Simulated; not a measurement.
# Bi4La2, PBE: a self-consistent calculation at fixed positions

Program: an electronic-structure code (development build), plane waves with its own PAW datasets. The cell is a known structure type with other elements put in, at an estimated volume. It was generated, and needn't be a real material.

## Input

Lengths are in Å, energies in eV and positions fractional. Keys for the starting density, mixing and convergence are left out.

```yaml
crystal:
  lattice:
    - [4.551796, 0.0, 0.0]
    - [0.0, 4.551796, 0.0]
    - [0.0, 0.0, 9.122025]
  atoms:
    - { symbol: Bi, position: [0.0, 0.0, 0.0] }
    - { symbol: Bi, position: [0.5, 0.5, 0.0] }
    - { symbol: Bi, position: [0.5, 0.0, 0.643] }
    - { symbol: Bi, position: [0.0, 0.5, 0.357] }
    - { symbol: La, position: [0.5, 0.0, 0.28] }
    - { symbol: La, position: [0.0, 0.5, 0.72] }
kpoints:
  mp_grid: { grid: [4, 4, 2], shift: [0.5, 0.5, 0.0] }
magnetization:
  spin_polarized: false
scf:
  occupations: { method: gaussian, width: 0.0856 }
  lower_state_search: "off"
hamiltonian:
  pseudopotentials: { kind: paw }
  xc: pbe
basis:
  ecutwfc: 420
```

## Result

- Free energy: -62090.0942 eV per cell, -10348.3490 eV per atom (its zero depends on the PAW datasets)
- Energy extrapolated to zero smearing: -62090.0755 eV per cell
- Valence electrons: 82
- k-points at the start of the run: 6
- Spin: not polarised

Electrons near each atom are the smooth valence density's integral over a sphere (radii in Å: Bi 1.40, La 1.40). The spheres may overlap, only waves up to 11 Å⁻¹ are summed, and the values aren't ionic charges.

| Atom | Electrons |
|---|---|
| Bi 1 | 12.89 |
| Bi 2 | 12.89 |
| Bi 3 | 12.94 |
| Bi 4 | 12.94 |
| La 5 | 8.24 |
| La 6 | 8.24 |

Long-wave Fourier components of the smooth valence density, as the integral over the cell of the density times exp(-iG·r), in electrons:

| h k l | d, Å | Re | Im |
|---|---|---|---|
| 0 0 1 | 9.122 | 6.74 | 0.00 |
| 0 0 2 | 4.561 | 4.48 | 0.00 |
| 0 1 1 | 4.073 | 0.00 | 4.34 |
| 0 1 -1 | 4.073 | 0.00 | -4.34 |
| 1 0 1 | 4.073 | 0.00 | -4.34 |
| 1 0 -1 | 4.073 | 0.00 | 4.34 |
| 0 1 2 | 3.222 | 0.00 | -13.4 |
| 0 1 -2 | 3.222 | 0.00 | 13.4 |
| 1 0 2 | 3.222 | 0.00 | 13.4 |
| 1 0 -2 | 3.222 | 0.00 | -13.4 |
| 1 1 0 | 3.219 | -8.81 | 0.00 |
| 1 -1 0 | 3.219 | -8.81 | 0.00 |
| 0 0 3 | 3.041 | 34.7 | 0.00 |
| 1 1 1 | 3.035 | 27.4 | 0.00 |

This state isn't known to be the ground state.
